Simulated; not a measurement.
# Tl3Se3As, r2SCANh: a self-consistent calculation at fixed positions

Program: an electronic-structure code (development build), plane waves with its own PAW datasets. The cell is strained, with displaced atoms. It was generated, and needn't be a real material.

## Input

Lengths are in Å, energies in eV and positions fractional. Keys for the starting density, mixing and convergence are left out.

```yaml
crystal:
  lattice:
    - [4.955317, 2.910562, 2.290267]
    - [-4.770521, 2.652736, 2.215261]
    - [-0.130886, -5.736424, 2.461355]
  atoms:
    - { symbol: Tl, position: [0.181381, 0.184189, 0.576521] }
    - { symbol: Tl, position: [0.589954, 0.204811, 0.180597] }
    - { symbol: Tl, position: [0.198082, 0.601504, 0.224136] }
    - { symbol: Se, position: [0.657159, 0.645519, 0.014594] }
    - { symbol: Se, position: [0.04173, 0.643009, 0.648828] }
    - { symbol: Se, position: [0.68038, 0.061475, 0.681472] }
    - { symbol: As, position: [0.736183, 0.73399, 0.740935] }
kpoints:
  mp_grid: { grid: [2, 2, 2], shift: [0, 0, 0] }
magnetization:
  spin_polarized: false
scf:
  occupations: { method: methfessel_paxton, width: 0.0698 }
hamiltonian:
  pseudopotentials: { kind: paw }
  xc: r2scanh
basis:
  ecutwfc: 500
```

## Result

The hybrid ran on the mesh above. Its free energy and density were then corrected to a 4×4×3 mesh, by adding the change that an r2SCAN run showed between the two meshes.

- Free energy: -55670.4150 eV per cell, -7952.9164 eV per atom (its zero depends on the PAW datasets)
- Valence electrons: 102
- k-points at the start of the run: 8
- Spin: not polarised

Electrons near each atom are the smooth valence density's integral over a sphere (radii in Å: Tl 1.40, Se 1.40, As 1.40). The spheres may overlap, only waves up to 11 Å⁻¹ are summed, and the values aren't ionic charges.

| Atom | Electrons |
|---|---|
| Tl 1 | 11.20 |
| Tl 2 | 11.18 |
| Tl 3 | 11.18 |
| Se 4 | 15.36 |
| Se 5 | 15.09 |
| Se 6 | 15.20 |
| As 7 | 14.78 |

Long-wave Fourier components of the smooth valence density, as the integral over the cell of the density times exp(-iG·r), in electrons:

| h k l | d, Å | Re | Im |
|---|---|---|---|
| 0 0 1 | 5.522 | -4.18 | 20.9 |
| 1 0 0 | 5.393 | -2.38 | 19.9 |
| 0 1 0 | 5.220 | -6.80 | 16.3 |
| 1 0 -1 | 5.013 | 0.54 | 4.99 |
| 1 -1 0 | 4.857 | -0.52 | -0.72 |
| 0 1 -1 | 4.786 | 1.90 | -0.46 |
| 1 -1 -1 | 3.685 | 11.9 | -11.9 |
| 1 -1 1 | 3.610 | 7.78 | 8.34 |
| 1 1 -1 | 3.550 | 7.13 | 8.92 |
| 1 0 1 | 3.252 | -32.5 | 21.9 |
| 0 1 1 | 3.239 | -21.6 | 17.5 |
| 1 1 0 | 3.166 | -19.4 | 17.4 |
| 1 0 -2 | 3.004 | -5.07 | -2.25 |
| 2 0 -1 | 2.942 | -7.57 | 5.56 |

This state isn't known to be the ground state.
